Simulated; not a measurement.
# La3Mg3Au3, a composed functional: a self-consistent calculation at fixed positions

Program: an electronic-structure code (development build), plane waves with its own PAW datasets. The cell is strained, with displaced atoms. It was generated, and needn't be a real material.

## Input

Lengths are in Å, energies in eV and positions fractional. Keys for the starting density, mixing and convergence are left out.

```yaml
crystal:
  lattice:
    - [7.747171, -0.071199, 0.035618]
    - [-3.935246, 6.710182, 0.096235]
    - [0.019435, 0.071854, 4.25103]
  atoms:
    - { symbol: La, position: [0.571803, 0.987367, 0.987894] }
    - { symbol: La, position: [0.417831, 0.429194, 0.000935] }
    - { symbol: La, position: [0.996365, 0.574427, 0.000204] }
    - { symbol: Mg, position: [0.263511, 0.020355, 0.518802] }
    - { symbol: Mg, position: [0.770434, 0.784633, 0.523033] }
    - { symbol: Mg, position: [0.005142, 0.2224, 0.488339] }
    - { symbol: Au, position: [0.320042, 0.638965, 0.500241] }
    - { symbol: Au, position: [0.661642, 0.318752, 0.501181] }
    - { symbol: Au, position: [0.989882, 0.981823, 0.991862] }
kpoints:
  mp_grid: { grid: [2, 2, 3], shift: [0, 0, 0] }
magnetization:
  spin_polarized: false
scf:
  occupations: { method: fermi_dirac }
hamiltonian:
  pseudopotentials: { kind: paw }
  xc:
    exchange: hjs_pbesol
    correlation: pbesol
    exx: { coeff: 0.192, omega: 0.203 }
basis:
  ecutwfc: 420
```

## Result

The hybrid ran on the mesh above. Its free energy and density were then corrected to a 3×3×4 mesh, by adding the change that a PBEsol run showed between the two meshes.

- Free energy: -63411.3911 eV per cell, -7045.7101 eV per atom (its zero depends on the PAW datasets)
- Valence electrons: 120
- k-points at the start of the run: 8
- Spin: not polarised

Electrons near each atom are the smooth valence density's integral over a sphere (radii in Å: La 1.40, Mg 1.40, Au 1.40). The spheres may overlap, only waves up to 11 Å⁻¹ are summed, and the values aren't ionic charges.

| Atom | Electrons |
|---|---|
| La 1 | 8.18 |
| La 2 | 8.19 |
| La 3 | 8.17 |
| Mg 4 | 9.01 |
| Mg 5 | 9.08 |
| Mg 6 | 9.03 |
| Au 7 | 17.98 |
| Au 8 | 17.94 |
| Au 9 | 17.97 |

Long-wave Fourier components of the smooth valence density, as its integral over the cell times exp(-iG·r), in electrons:

| h k l | d, Å | Re | Im |
|---|---|---|---|
| 1 -1 0 | 6.754 | 5.36 | 1.95 |
| 0 1 0 | 6.671 | 4.54 | -0.85 |
| 1 0 0 | 6.645 | 3.62 | -0.49 |
| 0 0 1 | 4.249 | -20.3 | 2.88 |
| 1 -2 0 | 3.888 | 31.3 | -10.6 |
| 2 -1 0 | 3.873 | 30.1 | 4.92 |
| 1 1 0 | 3.826 | 26.2 | 4.05 |
| 0 1 1 | 3.640 | 11.6 | 7.24 |
| 1 0 1 | 3.622 | 13.9 | 1.52 |
| 1 -1 -1 | 3.611 | 12.1 | -3.00 |
| 1 -1 1 | 3.582 | 14.5 | -0.40 |
| 1 0 -1 | 3.539 | 14.8 | 1.90 |
| 0 1 -1 | 3.530 | 14.5 | 2.94 |
| 2 -2 0 | 3.377 | 2.15 | 4.91 |

This state isn't known to be the ground state.
